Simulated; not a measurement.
# Se4SnCdCu2, PBEsol: a self-consistent calculation at fixed positions

Program: an electronic-structure code (development build), plane waves with its own PAW datasets. The cell matches entry 1531985 of the Crystallography Open Database, at 1.016 times its volume per atom.

## Input

Lengths are in Å, energies in eV and positions fractional. Keys for the starting density, mixing and convergence are left out.

```yaml
crystal:
  lattice:
    - [-2.9318459, 2.9318459, 5.73126446]
    - [2.9318459, -2.9318459, 5.73126446]
    - [2.9318459, 2.9318459, -5.73126446]
  atoms:
    - { symbol: Se, position: [0.39975, 0.39975, 0.5242] }
    - { symbol: Se, position: [0.60025, 0.12445, 0.0] }
    - { symbol: Se, position: [0.87555, 0.87555, 0.4758] }
    - { symbol: Se, position: [0.12445, 0.60025, 0.0] }
    - { symbol: Sn, position: [0.5, 0.5, 0.0] }
    - { symbol: Cd, position: [0.0, 0.0, 0.0] }
    - { symbol: Cu, position: [0.75, 0.25, 0.5], spin: 1, spin_axis: [0.26898, 0.80695, -0.52582] }
    - { symbol: Cu, position: [0.25, 0.75, 0.5], spin: 1, spin_axis: [-0.45026, -0.15009, 0.88019] }
kpoints:
  mp_grid: { grid: [4, 4, 4], shift: [0.5, 0.5, 0.5] }
magnetization:
  noncollinear: true
  spin_orbit: false
scf:
  occupations: { method: methfessel_paxton, width: 0.045 }
hamiltonian:
  pseudopotentials: { kind: paw }
  xc: pbesol
total_charge: 2
basis:
  ecutwfc: 420
```

## Result

- Free energy: -49026.4042 eV per cell, -6128.3005 eV per atom (its zero depends on the PAW datasets)
- Energy extrapolated to zero smearing: -49026.4044 eV per cell
- Valence electrons: 134
- k-points at the start of the run: 64 (the crystal's symmetry wasn't imposed)
- Spin: spinor wavefunctions
- Total spin moment of the cell: about (-0.1, 0.5, 0.3) μB

Electrons near each atom are the smooth valence density's integral over a sphere (radii in Å: Se 1.40, Sn 1.40, Cd 1.40, Cu 1.40). The spheres may overlap, only waves up to 11 Å⁻¹ are summed, and the values aren't ionic charges. The spin moments are the program's own, under a smooth weight round each atom that overlaps its neighbours', so an atom can show some of a neighbour's spin and they needn't add up to the total.

| Atom | Electrons | Spin moment (x, y, z), μB |
|---|---|---|
| Se 1 | 14.94 | -0.01, 0.04, 0.02 |
| Se 2 | 14.94 | -0.01, 0.04, 0.02 |
| Se 3 | 14.94 | -0.01, 0.04, 0.02 |
| Se 4 | 14.94 | -0.01, 0.04, 0.02 |
| Sn 5 | 12.26 | 0.00, 0.01, 0.00 |
| Cd 6 | 18.59 | 0.00, 0.01, 0.01 |
| Cu 7 | 18.37 | -0.03, 0.10, 0.05 |
| Cu 8 | 18.37 | -0.03, 0.10, 0.05 |

Long-wave Fourier components of the smooth valence density, as its integral over the cell times exp(-iG·r), in electrons:

| h k l | d, Å | Re | Im |
|---|---|---|---|
| 1 1 -1 | 5.731 | -14.6 | 0.00 |
| 0 1 0 | 5.220 | 3.25 | 0.00 |
| 0 1 -1 | 5.220 | 3.25 | 0.00 |
| 1 0 0 | 5.220 | 3.25 | 0.00 |
| 1 0 -1 | 5.220 | 3.25 | 0.00 |
| 0 0 1 | 4.146 | -6.30 | 0.00 |
| 1 -1 0 | 4.146 | -6.30 | 0.00 |
| 0 2 -1 | 3.359 | 53.5 | -45.5 |
| 1 1 0 | 3.359 | 53.5 | 45.5 |
| 1 1 -2 | 3.359 | 53.5 | 45.5 |
| 2 0 -1 | 3.359 | 53.5 | -45.5 |
| 1 2 -2 | 3.201 | 8.44 | 0.00 |
| 1 2 -1 | 3.201 | 8.44 | 0.00 |
| 2 1 -2 | 3.201 | 8.44 | 0.00 |

This state isn't known to be the ground state.
